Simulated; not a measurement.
# Ag2AsKP4, ωPBEh: a self-consistent calculation at fixed positions

Program: an electronic-structure code (development build), plane waves with its own PAW datasets. The cell is a known structure type with other elements put in, at an estimated volume. It was generated, and needn't be a real material.

## Input

Lengths are in Å, energies in eV and positions fractional. Keys for the starting density, mixing and convergence are left out.

```yaml
crystal:
  lattice:
    - [-3.292879, 3.292879, 3.950139]
    - [3.292879, -3.292879, 3.950139]
    - [3.292879, 3.292879, -3.950139]
  atoms:
    - { symbol: Ag, position: [0.25, 0.75, 0.5] }
    - { symbol: Ag, position: [0.75, 0.25, 0.5] }
    - { symbol: As, position: [0.0, 0.0, 0.0] }
    - { symbol: K, position: [0.5, 0.5, 0.0] }
    - { symbol: P, position: [0.0315, 0.6965, 0.0] }
    - { symbol: P, position: [0.3035, 0.3035, 0.335] }
    - { symbol: P, position: [0.6965, 0.0315, 0.0] }
    - { symbol: P, position: [0.9685, 0.9685, 0.665] }
kpoints:
  mp_grid: { grid: [2, 2, 3], shift: [0, 0, 0] }
magnetization:
  spin_polarized: false
scf:
  occupations: { method: fermi_dirac, width: 0.09 }
hamiltonian:
  pseudopotentials: { kind: paw }
  xc: wpbeh
total_charge: 1
basis:
  ecutwfc: 420
```

## Result

The hybrid ran on the mesh above. Its free energy and density were then corrected to a 4×4×4 mesh, by adding the change that a PBE run showed between the two meshes.

- Free energy: -24605.1976 eV per cell, -3075.6497 eV per atom (its zero depends on the PAW datasets)
- Valence electrons: 81
- k-points at the start of the run: 6
- Spin: not polarised

Electrons near each atom are the smooth valence density's integral over a sphere (radii in Å: Ag 1.40, As 1.40, K 1.40, P 1.39). The spheres may overlap, only waves up to 11 Å⁻¹ are summed, and the values aren't ionic charges.

| Atom | Electrons |
|---|---|
| Ag 1 | 17.98 |
| Ag 2 | 17.98 |
| As 3 | 16.30 |
| K 4 | 7.85 |
| P 5 | 4.94 |
| P 6 | 4.94 |
| P 7 | 4.94 |
| P 8 | 4.94 |

Long-wave Fourier components of the smooth valence density, as its integral over the cell times exp(-iG·r), in electrons:

| h k l | d, Å | Re | Im |
|---|---|---|---|
| 0 1 0 | 5.059 | 10.2 | 0.00 |
| 0 1 -1 | 5.059 | 10.2 | 0.00 |
| 1 0 0 | 5.059 | 10.2 | 0.00 |
| 1 0 -1 | 5.059 | 10.2 | 0.00 |
| 0 0 1 | 4.657 | -9.30 | 0.00 |
| 1 -1 0 | 4.657 | -9.28 | 0.00 |
| 1 1 -1 | 3.950 | -13.3 | 0.00 |
| 1 -1 1 | 3.293 | 38.7 | 0.00 |
| 1 -1 -1 | 3.293 | 38.7 | 0.00 |
| 0 2 -1 | 3.012 | 40.2 | -5.24 |
| 1 1 0 | 3.012 | 40.2 | 5.24 |
| 1 1 -2 | 3.012 | 40.2 | 5.25 |
| 2 0 -1 | 3.012 | 40.2 | -5.24 |
| 0 1 1 | 2.760 | 3.93 | 3.21 |

This state isn't known to be the ground state.
